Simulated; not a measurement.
# Rb2I6Ir, PBE: a self-consistent calculation at fixed positions

Program: an electronic-structure code (development build), plane waves with its own PAW datasets. The cell is a known structure type with other elements put in, then strained and with its atoms displaced. It was generated, and needn't be a real material.

## Input

Lengths are in Å, energies in eV and positions fractional. Keys for the starting density, mixing and convergence are left out.

```yaml
crystal:
  lattice:
    - [0.001139, 5.596462, 5.641807]
    - [5.638708, -0.017662, 5.660607]
    - [5.652186, 5.62874, -0.03114]
  atoms:
    - { symbol: Rb, position: [0.243626, 0.27015, 0.238502] }
    - { symbol: Rb, position: [0.774434, 0.740343, 0.745239] }
    - { symbol: I, position: [0.207117, 0.304738, 0.762882] }
    - { symbol: I, position: [0.782042, 0.749531, 0.205419] }
    - { symbol: I, position: [0.807919, 0.269887, 0.167917] }
    - { symbol: I, position: [0.252761, 0.753495, 0.754533] }
    - { symbol: I, position: [0.270311, 0.75254, 0.247344] }
    - { symbol: I, position: [0.803391, 0.220273, 0.734111] }
    - { symbol: Ir, position: [0.981866, 0.010197, 0.004207] }
kpoints:
  mp_grid: { grid: [3, 3, 3], shift: [0.5, 0.0, 0.5] }
magnetization:
  spin_polarized: false
scf:
  occupations: { method: fermi_dirac }
  lower_state_search: "off"
hamiltonian:
  pseudopotentials: { kind: paw }
  xc: pbe
basis:
  ecutwfc: 420
```

## Result

- Free energy: -63552.5616 eV per cell, -7061.3957 eV per atom (its zero depends on the PAW datasets)
- Energy extrapolated to zero smearing: -63552.4565 eV per cell
- Valence electrons: 137
- k-points at the start of the run: 14
- Spin: not polarised

Electrons near each atom are the smooth valence density's integral over a sphere (radii in Å: Rb 1.40, I 1.40, Ir 1.40). The spheres may overlap, only waves up to 11 Å⁻¹ are summed, and the values aren't ionic charges.

| Atom | Electrons |
|---|---|
| Rb 1 | 7.44 |
| Rb 2 | 7.45 |
| I 3 | 15.06 |
| I 4 | 15.11 |
| I 5 | 15.20 |
| I 6 | 15.07 |
| I 7 | 15.06 |
| I 8 | 15.15 |
| Ir 9 | 15.94 |

Long-wave Fourier components of the smooth valence density, as its integral over the cell times exp(-iG·r), in electrons:

| h k l | d, Å | Re | Im |
|---|---|---|---|
| 0 0 1 | 6.547 | 27.3 | 2.10 |
| 0 1 0 | 6.526 | 9.98 | 0.46 |
| 1 1 1 | 6.499 | 11.3 | 0.58 |
| 1 0 0 | 6.497 | 31.4 | 0.04 |
| 1 1 0 | 5.667 | 27.8 | -5.66 |
| 0 1 1 | 5.645 | 28.1 | -4.15 |
| 1 0 1 | 5.621 | 29.3 | 11.6 |
| 0 1 -1 | 4.008 | -3.20 | -2.71 |
| 1 0 -1 | 4.003 | 3.67 | 4.51 |
| 1 2 1 | 3.995 | -0.20 | 5.90 |
| 1 1 2 | 3.988 | -0.78 | -2.91 |
| 1 -1 0 | 3.978 | -2.38 | 17.0 |
| 2 1 1 | 3.973 | -1.08 | 3.39 |
| 1 1 -1 | 3.425 | 14.0 | -2.82 |

This state isn't known to be the ground state.
